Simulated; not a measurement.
# C3NH9, r2SCAN: a self-consistent calculation at fixed positions

Program: an electronic-structure code (development build), plane waves with its own PAW datasets. The system is an isolated atom, molecule or cluster in a periodic box.

## Input

Lengths are in Å, energies in eV and positions fractional. Keys for the starting density, mixing and convergence are left out.

```yaml
crystal:
  lattice:
    - [11.418394, 0.0, 0.0]
    - [0.0, 11.590948, 0.0]
    - [0.0, 0.0, 11.171156]
  atoms:
    - { symbol: C, position: [0.403820153, 0.422504563, 0.524298357] }
    - { symbol: C, position: [0.532983072, 0.408060209, 0.550569421] }
    - { symbol: "N", position: [0.605267863, 0.504305251, 0.549829189] }
    - { symbol: C, position: [0.598594649, 0.555275371, 0.430735992] }
    - { symbol: H, position: [0.389528536, 0.501918221, 0.583130881] }
    - { symbol: H, position: [0.383619878, 0.444982105, 0.446119001] }
    - { symbol: H, position: [0.358279432, 0.354568749, 0.569137696] }
    - { symbol: H, position: [0.562039589, 0.354632131, 0.465713063] }
    - { symbol: H, position: [0.555865694, 0.352945713, 0.633791193] }
    - { symbol: H, position: [0.556355471, 0.570867588, 0.608186123] }
    - { symbol: H, position: [0.638961812, 0.509627814, 0.366208807] }
    - { symbol: H, position: [0.50415901, 0.585982398, 0.41245389] }
    - { symbol: H, position: [0.641720568, 0.647054287, 0.434143476] }
kpoints:
  mp_grid: { grid: [1, 1, 1], shift: [0.0, 0.0, 0.0] }
magnetization:
  spin_polarized: false
scf:
  occupations: { method: fermi_dirac, width: 0.011 }
  lower_state_search: "off"
hamiltonian:
  pseudopotentials: { kind: paw }
  xc: r2scan
basis:
  ecutwfc: 500
```

## Result

- Free energy: -1283.2146 eV per cell, -98.7088 eV per atom (its zero depends on the PAW datasets)
- Energy extrapolated to zero smearing: -1283.2146 eV per cell
- Valence electrons: 26
- k-points at the start of the run: 1
- Spin: not polarised

Electrons near each atom are the smooth valence density's integral over a sphere (radii in Å: C 1.06, N 1.02, H 0.66). The spheres may overlap, only waves up to 11 Å⁻¹ are summed, and the values aren't ionic charges.

| Atom | Electrons |
|---|---|
| C 1 | 4.81 |
| C 2 | 4.77 |
| N 3 | 5.48 |
| C 4 | 4.68 |
| H 5 | 0.83 |
| H 6 | 1.09 |
| H 7 | 0.90 |
| H 8 | 0.80 |
| H 9 | 0.82 |
| H 10 | 0.78 |
| H 11 | 0.99 |
| H 12 | 0.82 |
| H 13 | 0.80 |

Long-wave Fourier components of the smooth valence density, as its integral over the cell times exp(-iG·r), in electrons:

| h k l | d, Å | Re | Im |
|---|---|---|---|
| 0 1 0 | 11.591 | -22.1 | -3.37 |
| 1 0 0 | 11.418 | -20.8 | 4.45 |
| 0 0 1 | 11.171 | -22.9 | 1.78 |
| 1 1 0 | 8.134 | 15.2 | -1.00 |
| 1 -1 0 | 8.134 | 20.0 | -7.07 |
| 0 1 1 | 8.043 | 21.8 | 1.74 |
| 0 1 -1 | 8.043 | 17.1 | 4.57 |
| 1 0 1 | 7.985 | 19.2 | -5.30 |
| 1 0 -1 | 7.985 | 17.5 | -1.98 |
| 1 1 1 | 6.576 | -16.0 | 2.23 |
| 1 1 -1 | 6.576 | -10.8 | -1.23 |
| 1 -1 1 | 6.576 | -16.5 | 7.04 |
| 1 -1 -1 | 6.576 | -19.0 | 5.24 |
| 0 2 0 | 5.795 | 13.1 | 4.31 |

This state isn't known to be the ground state.
